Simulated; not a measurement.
# S6PdTa2, r2SCAN: a self-consistent calculation at fixed positions

Program: an electronic-structure code (development build), plane waves with its own PAW datasets. The cell is strained, with displaced atoms. It was generated, and needn't be a real material.

## Input

Lengths are in Å, energies in eV and positions fractional. Keys for the starting density, mixing and convergence are left out.

```yaml
crystal:
  lattice:
    - [9.1e-05, 3.200501, 0.0807]
    - [6.040008, -1.600087, 0.034762]
    - [-1.726208, 1.378574, -9.24222]
  atoms:
    - { symbol: S, position: [0.967304, 0.783299, 0.766745] }
    - { symbol: S, position: [0.941826, 0.187523, 0.242028] }
    - { symbol: Pd, position: [0.016243, 0.991319, 0.949132] }
    - { symbol: S, position: [0.710758, 0.678764, 0.148692] }
    - { symbol: S, position: [0.303472, 0.280646, 0.856282] }
    - { symbol: Ta, position: [0.322349, 0.937188, 0.328153] }
    - { symbol: Ta, position: [0.655034, 0.04502, 0.728023] }
    - { symbol: S, position: [0.318036, 0.250364, 0.529902] }
    - { symbol: S, position: [0.667234, 0.819331, 0.476868] }
kpoints:
  mp_grid: { grid: [6, 3, 2], shift: [0.0, 0.0, 0.0] }
magnetization:
  spin_polarized: false
scf:
  occupations: { method: cold, width: 0.1318 }
  lower_state_search: "off"
hamiltonian:
  pseudopotentials: { kind: paw }
  xc: r2scan
basis:
  ecutwfc: 500
```

## Result

- Free energy: -32312.1861 eV per cell, -3590.2429 eV per atom (its zero depends on the PAW datasets)
- Energy extrapolated to zero smearing: -32312.1829 eV per cell
- Valence electrons: 80
- k-points at the start of the run: 20
- Spin: not polarised

Electrons near each atom are the smooth valence density's integral over a sphere (radii in Å: S 1.32, Pd 1.40, Ta 1.40). The spheres may overlap, only waves up to 11 Å⁻¹ are summed, and the values aren't ionic charges.

| Atom | Electrons |
|---|---|
| S 1 | 6.28 |
| S 2 | 5.38 |
| Pd 3 | 18.01 |
| S 4 | 5.22 |
| S 5 | 5.87 |
| Ta 6 | 11.49 |
| Ta 7 | 11.74 |
| S 8 | 5.26 |
| S 9 | 5.70 |

Long-wave Fourier components of the smooth valence density, as its integral over the cell times exp(-iG·r), in electrons:

| h k l | d, Å | Re | Im |
|---|---|---|---|
| 0 0 1 | 9.252 | 5.61 | 6.70 |
| 0 1 0 | 5.924 | 37.5 | 1.37 |
| 0 1 -1 | 5.500 | -0.23 | -6.47 |
| 0 0 2 | 4.626 | -5.05 | 14.2 |
| 0 1 1 | 4.598 | 10.6 | 5.59 |
| 0 1 -2 | 4.050 | -0.91 | -13.5 |
| 0 1 2 | 3.343 | -1.17 | 13.0 |
| 1 0 0 | 3.088 | 6.15 | -0.10 |
| 0 0 3 | 3.084 | 4.90 | 4.78 |
| 1 -1 1 | 3.054 | 11.5 | 2.13 |
| 1 -1 0 | 3.050 | 11.9 | -1.52 |
| 0 2 -1 | 2.996 | 7.14 | -6.80 |
| 1 0 1 | 2.991 | 9.71 | 3.49 |
| 0 1 -3 | 2.985 | 8.46 | -2.64 |

This state isn't known to be the ground state.
